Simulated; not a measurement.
# Sm2Cr2S4, a composed functional: a self-consistent calculation at fixed positions

Program: an electronic-structure code (development build), plane waves with its own PAW datasets. The cell is a known structure type with other elements put in, at an estimated volume. It was generated, and needn't be a real material.

## Input

Lengths are in Å, energies in eV and positions fractional. Keys for the starting density, mixing and convergence are left out.

```yaml
crystal:
  lattice:
    - [4.44822055, 0.0, 0.0]
    - [0.0, 8.69885018, 0.0]
    - [0.03371678, 0.0, 4.45163655]
  atoms:
    - { symbol: Sm, position: [0.75, 0.1976, 0.25] }
    - { symbol: Sm, position: [0.25, 0.8024, 0.75] }
    - { symbol: Cr, position: [0.75, 0.5938, 0.25] }
    - { symbol: Cr, position: [0.25, 0.4062, 0.75] }
    - { symbol: S, position: [0.75, 0.849, 0.25] }
    - { symbol: S, position: [0.25, 0.151, 0.75] }
    - { symbol: S, position: [0.25, 0.5, 0.25] }
    - { symbol: S, position: [0.75, 0.5, 0.75] }
kpoints:
  mp_grid: { grid: [4, 2, 4], shift: [0.5, 0.0, 0.5] }
magnetization:
  spin_polarized: false
scf:
  occupations: { method: fermi_dirac, width: 0.0171 }
  lower_state_search: "off"
hamiltonian:
  pseudopotentials: { kind: paw }
  xc:
    exchange: { pbe: { weight: 1.0, kappa: 0.904, mu: 0.2503 } }
    correlation: pbe
basis:
  ecutwfc: 420
```

## Result

- Free energy: -26974.4124 eV per cell, -3371.8015 eV per atom (its zero depends on the PAW datasets)
- Energy extrapolated to zero smearing: -26974.3800 eV per cell
- Valence electrons: 84
- k-points at the start of the run: 16
- Spin: not polarised

Electrons near each atom are the smooth valence density's integral over a sphere (radii in Å: Sm 1.40, Cr 1.40, S 1.32). The spheres may overlap, only waves up to 11 Å⁻¹ are summed, and the values aren't ionic charges.

| Atom | Electrons |
|---|---|
| Sm 1 | 13.60 |
| Sm 2 | 13.60 |
| Cr 3 | 13.68 |
| Cr 4 | 13.68 |
| S 5 | 5.39 |
| S 6 | 5.39 |
| S 7 | 5.56 |
| S 8 | 5.56 |

Long-wave Fourier components of the smooth valence density, as its integral over the cell times exp(-iG·r), in electrons:

| h k l | d, Å | Re | Im |
|---|---|---|---|
| 0 1 0 | 8.699 | -17.1 | 0.00 |
| 0 2 0 | 4.349 | -3.89 | 0.00 |
| 0 1 1 | 3.963 | -2.08 | 0.00 |
| 0 1 -1 | 3.963 | 2.08 | 0.00 |
| 1 1 0 | 3.960 | 2.08 | 0.00 |
| 1 -1 0 | 3.960 | -2.08 | 0.00 |
| 1 0 1 | 3.159 | 37.7 | 0.00 |
| 1 0 -1 | 3.135 | -37.5 | 0.00 |
| 0 2 1 | 3.111 | -23.4 | 0.00 |
| 0 2 -1 | 3.111 | 23.4 | 0.00 |
| 1 2 0 | 3.110 | 23.4 | 0.00 |
| 1 -2 0 | 3.110 | -23.4 | 0.00 |
| 1 1 1 | 2.969 | -1.73 | 0.00 |
| 1 -1 1 | 2.969 | -1.73 | 0.00 |

A later search on this cell and these settings reached a state 10 meV per atom lower, so the state above isn't the ground state.
